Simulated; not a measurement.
# O6LuSr2Re, PBE: a self-consistent calculation at fixed positions

Program: an electronic-structure code (development build), plane waves with its own PAW datasets. The cell is a known structure type with other elements put in, at an estimated volume. It was generated, and needn't be a real material.

## Input

Lengths are in Å, energies in eV and positions fractional. Keys for the starting density, mixing and convergence are left out.

```yaml
crystal:
  lattice:
    - [0.0, 4.069246, 4.069246]
    - [4.069246, 0.0, 4.069246]
    - [4.069246, 4.069246, 0.0]
  atoms:
    - { symbol: O, position: [0.75, 0.25, 0.25] }
    - { symbol: O, position: [0.25, 0.75, 0.25] }
    - { symbol: O, position: [0.25, 0.75, 0.75] }
    - { symbol: O, position: [0.75, 0.25, 0.75] }
    - { symbol: O, position: [0.25, 0.25, 0.75] }
    - { symbol: O, position: [0.75, 0.75, 0.25] }
    - { symbol: Lu, position: [0.5, 0.5, 0.5] }
    - { symbol: Sr, position: [0.25, 0.25, 0.25] }
    - { symbol: Sr, position: [0.75, 0.75, 0.75] }
    - { symbol: Re, position: [0.0, 0.0, 0.0] }
kpoints:
  mp_grid: { grid: [4, 4, 4], shift: [0.0, 0.0, 0.0] }
magnetization:
  spin_polarized: false
scf:
  occupations: { method: fermi_dirac }
  lower_state_search: "off"
hamiltonian:
  pseudopotentials: { kind: paw }
  xc: pbe
basis:
  ecutwfc: 420
```

## Result

- Free energy: -36103.5460 eV per cell, -3610.3546 eV per atom (its zero depends on the PAW datasets)
- Energy extrapolated to zero smearing: -36103.4609 eV per cell
- Valence electrons: 96
- k-points at the start of the run: 8
- Spin: not polarised

Electrons near each atom are the smooth valence density's integral over a sphere (radii in Å: O 0.95, Lu 1.40, Sr 1.40, Re 1.40). The spheres may overlap, only waves up to 11 Å⁻¹ are summed, and the values aren't ionic charges.

| Atom | Electrons |
|---|---|
| O 1 | 5.73 |
| O 2 | 5.73 |
| O 3 | 5.73 |
| O 4 | 5.73 |
| O 5 | 5.73 |
| O 6 | 5.73 |
| Lu 7 | 24.02 |
| Sr 8 | 8.00 |
| Sr 9 | 8.00 |
| Re 10 | 13.91 |

Long-wave Fourier components of the smooth valence density, as its integral over the cell times exp(-iG·r), in electrons:

| h k l | d, Å | Re | Im |
|---|---|---|---|
| 0 0 1 | 4.699 | -9.72 | 0.00 |
| 0 1 0 | 4.699 | -9.72 | 0.00 |
| 1 0 0 | 4.699 | -9.72 | 0.00 |
| 1 1 1 | 4.699 | -9.72 | 0.00 |
| 0 1 1 | 4.069 | 28.3 | 0.00 |
| 1 0 1 | 4.069 | 28.3 | 0.00 |
| 1 1 0 | 4.069 | 28.3 | 0.00 |
| 0 1 -1 | 2.877 | 24.5 | 0.00 |
| 1 0 -1 | 2.877 | 24.5 | 0.00 |
| 1 1 2 | 2.877 | 24.5 | 0.00 |
| 1 2 1 | 2.877 | 24.5 | 0.00 |
| 1 -1 0 | 2.877 | 24.5 | 0.00 |
| 2 1 1 | 2.877 | 24.5 | 0.00 |
| 0 1 2 | 2.454 | -8.78 | 0.00 |

This state isn't known to be the ground state.
